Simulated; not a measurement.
# ZnGa17N18, PBE: a self-consistent calculation at fixed positions

Program: an electronic-structure code (development build), plane waves with its own PAW datasets. The cell is a crystal's, with a point defect. It was generated, and needn't be a real material.

## Input

Lengths are in Å, energies in eV and positions fractional. Keys for the starting density, mixing and convergence are left out.

```yaml
crystal:
  lattice:
    - [9.67501565, 0.0, 0.0]
    - [-4.83750783, 8.37880934, 0.0]
    - [0.0, 0.0, 5.20838343]
  atoms:
    - { symbol: Zn, position: [0.111111111, 0.888888889, 0.0] }
    - { symbol: Ga, position: [0.111111111, 0.222222222, 0.0] }
    - { symbol: Ga, position: [0.111111111, 0.555555556, 0.0] }
    - { symbol: Ga, position: [0.444444444, 0.888888889, 0.0] }
    - { symbol: Ga, position: [0.444444444, 0.222222222, 0.0] }
    - { symbol: Ga, position: [0.444444444, 0.555555556, 0.0] }
    - { symbol: Ga, position: [0.777777778, 0.888888889, 0.0] }
    - { symbol: Ga, position: [0.777777778, 0.222222222, 0.0] }
    - { symbol: Ga, position: [0.777777778, 0.555555556, 0.0] }
    - { symbol: Ga, position: [0.222222222, 0.777777778, 0.5] }
    - { symbol: Ga, position: [0.222222222, 0.111111111, 0.5] }
    - { symbol: Ga, position: [0.222222222, 0.444444444, 0.5] }
    - { symbol: Ga, position: [0.555555556, 0.777777778, 0.5] }
    - { symbol: Ga, position: [0.555555556, 0.111111111, 0.5] }
    - { symbol: Ga, position: [0.555555556, 0.444444444, 0.5] }
    - { symbol: Ga, position: [0.888888889, 0.777777778, 0.5] }
    - { symbol: Ga, position: [0.888888889, 0.111111111, 0.5] }
    - { symbol: Ga, position: [0.888888889, 0.444444444, 0.5] }
    - { symbol: "N", position: [0.111111111, 0.888888889, 0.40019051], spin: 0.25 }
    - { symbol: "N", position: [0.111111111, 0.222222222, 0.379] }
    - { symbol: "N", position: [0.111111111, 0.555555556, 0.379] }
    - { symbol: "N", position: [0.444444444, 0.888888889, 0.379] }
    - { symbol: "N", position: [0.444444444, 0.222222222, 0.379] }
    - { symbol: "N", position: [0.444444444, 0.555555556, 0.379] }
    - { symbol: "N", position: [0.777777778, 0.888888889, 0.379] }
    - { symbol: "N", position: [0.777777778, 0.222222222, 0.379] }
    - { symbol: "N", position: [0.777777778, 0.555555556, 0.379] }
    - { symbol: "N", position: [0.228460721, 0.771539279, 0.872206275], spin: 0.25 }
    - { symbol: "N", position: [0.228460721, 0.123588109, 0.872206275], spin: 0.25 }
    - { symbol: "N", position: [0.222222222, 0.444444444, 0.879] }
    - { symbol: "N", position: [0.555555556, 0.777777778, 0.879] }
    - { symbol: "N", position: [0.555555556, 0.111111111, 0.879] }
    - { symbol: "N", position: [0.555555556, 0.444444444, 0.879] }
    - { symbol: "N", position: [0.876411891, 0.771539279, 0.872206275], spin: 0.25 }
    - { symbol: "N", position: [0.888888889, 0.111111111, 0.879] }
    - { symbol: "N", position: [0.888888889, 0.444444444, 0.879] }
kpoints:
  mp_grid: { grid: [2, 2, 4], shift: [0.0, 0.0, 0.5] }
magnetization:
  spin_polarized: true
scf:
  occupations: { method: fermi_dirac, width: 0.0158 }
hamiltonian:
  pseudopotentials: { kind: paw }
  xc: pbe
basis:
  ecutwfc: 420
```

## Result

- Free energy: -74556.0890 eV per cell, -2071.0025 eV per atom (its zero depends on the PAW datasets)
- Energy extrapolated to zero smearing: -74556.0854 eV per cell
- Valence electrons: 323
- k-points at the start of the run: 4
- Spin: collinear

Electrons near each atom are the smooth valence density's integral over a sphere (radii in Å: Zn 1.40, Ga 1.40, N 1.02). The spheres may overlap, only waves up to 11 Å⁻¹ are summed, and the values aren't ionic charges. The spin moments are the program's own, from other spheres that don't overlap.

| Atom | Electrons | Spin moment, μB |
|---|---|---|
| Zn 1 | 11.66 | 0.01 |
| Ga 2 | 12.89 | 0.00 |
| Ga 3 | 12.89 | 0.00 |
| Ga 4 | 12.89 | 0.00 |
| Ga 5 | 12.89 | 0.00 |
| Ga 6 | 12.84 | 0.00 |
| Ga 7 | 12.89 | 0.00 |
| Ga 8 | 12.84 | 0.00 |
| Ga 9 | 12.89 | 0.00 |
| Ga 10 | 12.92 | 0.00 |
| Ga 11 | 12.92 | 0.00 |
| Ga 12 | 12.84 | 0.00 |
| Ga 13 | 12.84 | 0.00 |
| Ga 14 | 12.84 | 0.00 |
| Ga 15 | 12.84 | 0.00 |
| Ga 16 | 12.92 | 0.00 |
| Ga 17 | 12.84 | 0.00 |
| Ga 18 | 12.84 | 0.00 |
| N 19 | 4.96 | 0.02 |
| N 20 | 4.97 | 0.01 |
| N 21 | 4.97 | 0.01 |
| N 22 | 4.97 | 0.01 |
| N 23 | 4.97 | 0.01 |
| N 24 | 4.97 | 0.00 |
| N 25 | 4.97 | 0.01 |
| N 26 | 4.97 | 0.00 |
| N 27 | 4.97 | 0.01 |
| N 28 | 4.96 | 0.03 |
| N 29 | 4.96 | 0.03 |
| N 30 | 4.97 | 0.01 |
| N 31 | 4.97 | 0.01 |
| N 32 | 4.97 | 0.00 |
| N 33 | 4.97 | 0.01 |
| N 34 | 4.96 | 0.03 |
| N 35 | 4.97 | 0.00 |
| N 36 | 4.97 | 0.00 |

Long-wave Fourier components of the smooth valence density, as its integral over the cell times exp(-iG·r), in electrons:

| h k l | d, Å | Re | Im |
|---|---|---|---|
| 1 0 0 | 8.379 | -1.28 | 0.76 |
| 1 -1 0 | 8.379 | -0.02 | 1.49 |
| 0 1 0 | 8.379 | -1.28 | -0.76 |
| 0 0 1 | 5.208 | -1.53 | 0.90 |
| 1 -2 0 | 4.838 | 0.80 | 1.38 |
| 2 -1 0 | 4.838 | 0.80 | 1.38 |
| 1 1 0 | 4.838 | -1.60 | 0.00 |
| 0 1 1 | 4.423 | -1.68 | -0.92 |
| 0 1 -1 | 4.423 | -1.03 | -1.08 |
| 1 0 1 | 4.423 | -1.03 | 1.08 |
| 1 0 -1 | 4.423 | -1.68 | 0.92 |
| 1 -1 1 | 4.423 | 0.04 | 1.92 |
| 1 -1 -1 | 4.423 | -0.42 | 1.43 |
| 2 0 0 | 4.189 | -1.02 | 1.37 |

This state isn't known to be the ground state.
